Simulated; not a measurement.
# PrPd3, a composed functional: a self-consistent calculation at fixed positions

Program: an electronic-structure code (development build), plane waves with its own PAW datasets. The cell matches entry 1523654 of the Crystallography Open Database, at 1.041 times its volume per atom.

## Input

Lengths are in Å, energies in eV and positions fractional. Keys for the starting density, mixing and convergence are left out.

```yaml
crystal:
  lattice:
    - [4.193767, 0.0, 0.0]
    - [0.0, 4.193767, 0.0]
    - [0.0, 0.0, 4.193767]
  atoms:
    - { symbol: Pr, position: [0.0, 0.0, 0.0] }
    - { symbol: Pd, position: [0.0, 0.5, 0.5] }
    - { symbol: Pd, position: [0.5, 0.0, 0.5] }
    - { symbol: Pd, position: [0.5, 0.5, 0.0] }
kpoints:
  mp_grid: { grid: [4, 4, 4], shift: [0.5, 0.5, 0.5] }
magnetization:
  spin_polarized: false
scf:
  occupations: { method: methfessel_paxton, width: 0.1398 }
  lower_state_search: "off"
hamiltonian:
  pseudopotentials: { kind: paw }
  xc: { exchange: { rpw86: 0.59, pbe: 0.41 }, correlation: pbe }
basis:
  ecutwfc: 420
```

## Result

- Free energy: -27969.7987 eV per cell, -6992.4497 eV per atom (its zero depends on the PAW datasets)
- Energy extrapolated to zero smearing: -27969.7957 eV per cell
- Valence electrons: 67
- k-points at the start of the run: 4
- Spin: not polarised

Electrons near each atom are the smooth valence density's integral over a sphere (radii in Å: Pr 1.40, Pd 1.40). The spheres may overlap, only waves up to 11 Å⁻¹ are summed, and the values aren't ionic charges.

| Atom | Electrons |
|---|---|
| Pr 1 | 10.53 |
| Pd 2 | 17.27 |
| Pd 3 | 17.27 |
| Pd 4 | 17.27 |

Long-wave Fourier components of the smooth valence density, as its integral over the cell times exp(-iG·r), in electrons:

| h k l | d, Å | Re | Im |
|---|---|---|---|
| 0 0 1 | 4.194 | -6.18 | 0.00 |
| 0 1 0 | 4.194 | -6.18 | 0.00 |
| 1 0 0 | 4.194 | -6.18 | 0.00 |
| 0 1 1 | 2.965 | -6.07 | 0.00 |
| 0 1 -1 | 2.965 | -6.07 | 0.00 |
| 1 0 1 | 2.965 | -6.07 | 0.00 |
| 1 0 -1 | 2.965 | -6.07 | 0.00 |
| 1 1 0 | 2.965 | -6.07 | 0.00 |
| 1 -1 0 | 2.965 | -6.07 | 0.00 |
| 1 1 1 | 2.421 | 32.3 | 0.00 |
| 1 1 -1 | 2.421 | 32.3 | 0.00 |
| 1 -1 1 | 2.421 | 32.3 | 0.00 |
| 1 -1 -1 | 2.421 | 32.3 | 0.00 |
| 0 0 2 | 2.097 | 26.5 | 0.00 |

This state isn't known to be the ground state.
